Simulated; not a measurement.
# Si3Nb4Ir4, PBEsol +U: a self-consistent calculation at fixed positions

Program: an electronic-structure code (development build), plane waves with its own PAW datasets. The cell is a crystal's, with a point defect. It was generated, and needn't be a real material.

## Input

Lengths are in Å, energies in eV and positions fractional. Keys for the starting density, mixing and convergence are left out.

```yaml
crystal:
  lattice:
    - [6.622237, -0.146727, 0.080393]
    - [-0.086827, 3.784615, 0.064836]
    - [0.091228, 0.12433, 7.405774]
  atoms:
    - { symbol: Si, position: [0.765947, 0.241728, 0.39546] }
    - { symbol: Si, position: [0.237105, 0.259685, 0.120199] }
    - { symbol: Si, position: [0.288372, 0.748329, 0.637065] }
    - { symbol: Nb, position: [0.977938, 0.283005, 0.679326] }
    - { symbol: Nb, position: [0.523479, 0.719047, 0.169312] }
    - { symbol: Nb, position: [0.468368, 0.281524, 0.818691] }
    - { symbol: Nb, position: [0.022462, 0.759821, 0.321241] }
    - { symbol: Ir, position: [0.347466, 0.208697, 0.443043] }
    - { symbol: Ir, position: [0.151642, 0.733296, 0.946975] }
    - { symbol: Ir, position: [0.832476, 0.264386, 0.065636] }
    - { symbol: Ir, position: [0.64422, 0.739464, 0.565833] }
kpoints:
  mp_grid: { grid: [3, 5, 3], shift: [0.0, 0.5, 0.0] }
magnetization:
  spin_polarized: false
scf:
  occupations: { method: fermi_dirac }
  lower_state_search: "off"
hamiltonian:
  pseudopotentials: { kind: paw }
  xc: pbesol
  hubbard:
    projectors: all-electron-ortho-atomic
    sites:
      - { species: Ir, l: d, u_eff: 3.31 }
      - { species: Nb, l: d, u_eff: 0.62 }
basis:
  ecutwfc: 420
```

## Result

- Free energy: -67033.7158 eV per cell, -6093.9742 eV per atom (its zero depends on the PAW datasets)
- Energy extrapolated to zero smearing: -67033.5790 eV per cell
- Valence electrons: 132
- k-points at the start of the run: 23
- Spin: not polarised

Electrons near each atom are the smooth valence density's integral over a sphere (radii in Å: Si 1.40, Nb 1.40, Ir 1.40). The spheres may overlap, only waves up to 11 Å⁻¹ are summed, and the values aren't ionic charges.

| Atom | Electrons |
|---|---|
| Si 1 | 4.00 |
| Si 2 | 4.07 |
| Si 3 | 4.25 |
| Nb 4 | 11.12 |
| Nb 5 | 11.12 |
| Nb 6 | 11.23 |
| Nb 7 | 11.27 |
| Ir 8 | 16.30 |
| Ir 9 | 16.29 |
| Ir 10 | 15.97 |
| Ir 11 | 16.27 |

Eigenvalues of the Hubbard occupation matrices (for one spin):

- Nb 4 4d: 0.33 0.41 0.43 0.45 0.48
- Nb 5 4d: 0.28 0.40 0.42 0.46 0.51
- Nb 6 4d: 0.32 0.39 0.43 0.47 0.51
- Nb 7 4d: 0.33 0.42 0.43 0.48 0.51
- Ir 8 5d: 0.78 0.81 0.82 0.82 0.87
- Ir 9 5d: 0.78 0.80 0.82 0.83 0.86
- Ir 10 5d: 0.78 0.79 0.80 0.82 0.85
- Ir 11 5d: 0.76 0.79 0.82 0.83 0.88

Long-wave Fourier components of the smooth valence density, as its integral over the cell times exp(-iG·r), in electrons:

| h k l | d, Å | Re | Im |
|---|---|---|---|
| 0 0 1 | 7.401 | -1.69 | -1.65 |
| 1 0 0 | 6.615 | -1.79 | -3.21 |
| 1 0 1 | 4.996 | 14.5 | -3.09 |
| 1 0 -1 | 4.871 | 9.76 | 0.52 |
| 0 1 0 | 3.780 | -4.61 | -1.17 |
| 0 0 2 | 3.700 | 14.8 | -4.78 |
| 0 1 1 | 3.415 | 2.44 | -3.46 |
| 1 -1 0 | 3.349 | -2.45 | -2.64 |
| 0 1 -1 | 3.320 | -12.3 | 3.01 |
| 2 0 0 | 3.308 | 8.66 | 0.27 |
| 1 0 2 | 3.265 | 22.9 | 1.24 |
| 1 1 0 | 3.219 | 1.25 | -2.88 |
| 1 0 -2 | 3.195 | -24.9 | -2.49 |
| 1 -1 -1 | 3.071 | -22.5 | 1.81 |

This state isn't known to be the ground state.
